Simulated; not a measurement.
# NiI2, LDA: a self-consistent calculation at fixed positions

Program: an electronic-structure code (development build), plane waves with its own PAW datasets. The cell is a known structure type with other elements put in, at an estimated volume. It was generated, and needn't be a real material.

## Input

Lengths are in Å, energies in eV and positions fractional. Keys for the starting density, mixing and convergence are left out.

```yaml
crystal:
  lattice:
    - [1.980181, 3.429773, 0.0]
    - [-1.980181, 3.429773, 0.0]
    - [0.0, 0.0, 6.650607]
  atoms:
    - { symbol: Ni, position: [0.0, 0.0, 0.0] }
    - { symbol: I, position: [0.33333, 0.33334, 0.25] }
    - { symbol: I, position: [0.66667, 0.66666, 0.75] }
kpoints:
  mp_grid: { grid: [5, 5, 3], shift: [0.0, 0.0, 0.0] }
magnetization:
  spin_polarized: false
scf:
  occupations: { method: fermi_dirac, width: 0.1142 }
  lower_state_search: "off"
hamiltonian:
  pseudopotentials: { kind: paw }
  xc: lda
basis:
  ecutwfc: 420
```

## Result

- Free energy: -20484.7825 eV per cell, -6828.2608 eV per atom (its zero depends on the PAW datasets)
- Energy extrapolated to zero smearing: -20484.6838 eV per cell
- Valence electrons: 52
- k-points at the start of the run: 12
- Spin: not polarised

Electrons near each atom are the smooth valence density's integral over a sphere (radii in Å: Ni 1.38, I 1.40). The spheres may overlap, only waves up to 11 Å⁻¹ are summed, and the values aren't ionic charges.

| Atom | Electrons |
|---|---|
| Ni 1 | 17.18 |
| I 2 | 15.00 |
| I 3 | 15.00 |

Long-wave Fourier components of the smooth valence density, as the integral over the cell of the density times exp(-iG·r), in electrons:

| h k l | d, Å | Re | Im |
|---|---|---|---|
| 0 0 1 | 6.651 | 16.8 | 0.00 |
| 0 1 0 | 3.430 | 3.17 | 0.00 |
| 1 1 0 | 3.430 | 3.17 | 0.00 |
| 1 0 0 | 3.430 | 3.17 | 0.00 |
| 0 0 2 | 3.325 | -7.69 | 0.00 |
| 0 1 1 | 3.048 | -4.05 | 0.00 |
| 0 1 -1 | 3.048 | 31.3 | 0.00 |
| 1 0 1 | 3.048 | -4.05 | 0.00 |
| 1 0 -1 | 3.048 | 31.3 | 0.00 |
| 1 1 1 | 3.048 | 31.3 | 0.00 |
| 1 1 -1 | 3.048 | -4.05 | 0.00 |
| 0 1 2 | 2.387 | 20.0 | 0.00 |
| 0 1 -2 | 2.387 | 20.0 | 0.00 |
| 1 0 2 | 2.387 | 20.0 | 0.00 |

This state isn't known to be the ground state. Spin polarisation was switched off, and a magnetic state may lie much lower.
